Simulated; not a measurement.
# Ge2Au, PBE: a self-consistent calculation at fixed positions

Program: an electronic-structure code (development build), plane waves with its own PAW datasets. The cell is a known structure type with other elements put in, at an estimated volume. It was generated, and needn't be a real material.

## Input

Lengths are in Å, energies in eV and positions fractional. Keys for the starting density, mixing and convergence are left out.

```yaml
crystal:
  lattice:
    - [2.927637, 0.0, 0.0]
    - [0.0, 2.927637, 0.0]
    - [0.0, 0.0, 6.04045]
  atoms:
    - { symbol: Ge, position: [0.5, 0.5, 0.295] }
    - { symbol: Ge, position: [0.5, 0.5, 0.705] }
    - { symbol: Au, position: [0.0, 0.0, 0.0] }
kpoints:
  mp_grid: { grid: [6, 6, 3], shift: [0.0, 0.0, 0.5] }
magnetization:
  spin_polarized: false
scf:
  occupations: { method: gaussian, width: 0.1036 }
  lower_state_search: "off"
hamiltonian:
  pseudopotentials: { kind: paw }
  xc: pbe
basis:
  ecutwfc: 420
```

## Result

- Free energy: -21738.2097 eV per cell, -7246.0699 eV per atom (its zero depends on the PAW datasets)
- Energy extrapolated to zero smearing: -21738.2064 eV per cell
- Valence electrons: 47
- k-points at the start of the run: 20
- Spin: not polarised

Electrons near each atom are the smooth valence density's integral over a sphere (radii in Å: Ge 1.40, Au 1.40). The spheres may overlap, only waves up to 11 Å⁻¹ are summed, and the values aren't ionic charges.

| Atom | Electrons |
|---|---|
| Ge 1 | 12.99 |
| Ge 2 | 12.99 |
| Au 3 | 18.10 |

Long-wave Fourier components of the smooth valence density, as its integral over the cell times exp(-iG·r), in electrons:

| h k l | d, Å | Re | Im |
|---|---|---|---|
| 0 0 1 | 6.040 | 9.67 | 0.00 |
| 0 0 2 | 3.020 | -4.60 | 0.00 |
| 0 1 0 | 2.928 | -7.54 | 0.00 |
| 1 0 0 | 2.928 | -7.54 | 0.00 |
| 0 1 1 | 2.635 | 15.3 | 0.00 |
| 0 1 -1 | 2.635 | 15.3 | 0.00 |
| 1 0 1 | 2.635 | 15.3 | 0.00 |
| 1 0 -1 | 2.635 | 15.3 | 0.00 |
| 0 1 2 | 2.102 | 20.4 | 0.00 |
| 0 1 -2 | 2.102 | 20.4 | 0.00 |
| 1 0 2 | 2.102 | 20.4 | 0.00 |
| 1 0 -2 | 2.102 | 20.4 | 0.00 |
| 1 1 0 | 2.070 | 22.4 | 0.00 |
| 1 -1 0 | 2.070 | 22.4 | 0.00 |

This state isn't known to be the ground state.
